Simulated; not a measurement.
# Pd2I4Cs4Br8, PBEsol: a self-consistent calculation at fixed positions

Program: an electronic-structure code (development build), plane waves with its own PAW datasets. The cell is disordered. It was generated, and needn't be a real material.

## Input

Lengths are in Å, energies in eV and positions fractional. Keys for the starting density, mixing and convergence are left out.

```yaml
crystal:
  lattice:
    - [9.868162, -0.801377, -0.40726]
    - [-0.07549, 9.942167, 1.157925]
    - [-0.272965, 1.29605, 7.789035]
  atoms:
    - { symbol: Pd, position: [0.562617, 0.461292, 0.572346] }
    - { symbol: Pd, position: [0.559105, 0.918257, 0.502844] }
    - { symbol: I, position: [0.518898, 0.236052, 0.35289] }
    - { symbol: I, position: [0.649698, 0.676044, 0.803568] }
    - { symbol: I, position: [0.756128, 0.092586, 0.218501] }
    - { symbol: I, position: [0.112369, 0.65197, 0.416994] }
    - { symbol: Cs, position: [0.319219, 0.559555, 0.032685] }
    - { symbol: Cs, position: [0.374124, 0.011489, 0.046096] }
    - { symbol: Cs, position: [0.18193, 0.258467, 0.535832] }
    - { symbol: Cs, position: [0.902163, 0.40223, 0.86255] }
    - { symbol: Br, position: [0.095931, 0.813032, 0.715838] }
    - { symbol: Br, position: [0.876606, 0.003509, 0.599473] }
    - { symbol: Br, position: [0.654903, 0.113714, 0.732811] }
    - { symbol: Br, position: [0.931418, 0.01683, 0.964126] }
    - { symbol: Br, position: [0.814553, 0.292673, 0.451] }
    - { symbol: Br, position: [0.848312, 0.737792, 0.513525] }
    - { symbol: Br, position: [0.684095, 0.493979, 0.170657] }
    - { symbol: Br, position: [0.643161, 0.761909, 0.22134] }
kpoints:
  mp_grid: { grid: [2, 2, 3], shift: [0.0, 0.5, 0.0] }
magnetization:
  spin_polarized: false
scf:
  occupations: { method: methfessel_paxton, width: 0.1563 }
  lower_state_search: "off"
hamiltonian:
  pseudopotentials: { kind: paw }
  xc: pbesol
basis:
  ecutwfc: 420
```

## Result

- Free energy: -87779.4791 eV per cell, -4876.6377 eV per atom (its zero depends on the PAW datasets)
- Energy extrapolated to zero smearing: -87779.4790 eV per cell
- Valence electrons: 196
- k-points at the start of the run: 6
- Spin: not polarised

Electrons near each atom are the smooth valence density's integral over a sphere (radii in Å: Pd 1.40, I 1.40, Cs 1.40, Br 1.40). The spheres may overlap, only waves up to 11 Å⁻¹ are summed, and the values aren't ionic charges.

| Atom | Electrons |
|---|---|
| Pd 1 | 16.87 |
| Pd 2 | 16.88 |
| I 3 | 15.05 |
| I 4 | 14.96 |
| I 5 | 14.95 |
| I 6 | 15.03 |
| Cs 7 | 6.67 |
| Cs 8 | 6.67 |
| Cs 9 | 6.67 |
| Cs 10 | 6.67 |
| Br 11 | 5.97 |
| Br 12 | 5.90 |
| Br 13 | 5.98 |
| Br 14 | 5.92 |
| Br 15 | 6.01 |
| Br 16 | 5.91 |
| Br 17 | 5.97 |
| Br 18 | 5.92 |

Long-wave Fourier components of the smooth valence density, as its integral over the cell times exp(-iG·r), in electrons:

| h k l | d, Å | Re | Im |
|---|---|---|---|
| 1 0 0 | 9.845 | -31.8 | 49.3 |
| 0 1 0 | 9.593 | 2.45 | 4.46 |
| 0 0 1 | 7.575 | -43.6 | -5.14 |
| 1 -1 0 | 7.129 | -5.62 | 3.02 |
| 0 1 1 | 6.929 | -14.6 | -8.36 |
| 1 1 0 | 6.638 | 7.81 | 21.2 |
| 1 0 -1 | 6.203 | 13.7 | -13.2 |
| 1 -1 -1 | 5.989 | 7.06 | -14.9 |
| 1 0 1 | 5.822 | 11.0 | 1.04 |
| 1 1 1 | 5.391 | 33.8 | -26.3 |
| 0 1 -1 | 5.288 | 20.8 | 11.8 |
| 2 0 0 | 4.923 | 8.14 | -39.5 |
| 0 2 0 | 4.796 | 4.26 | -17.2 |
| 1 1 -1 | 4.671 | -22.0 | -21.0 |

This state isn't known to be the ground state.
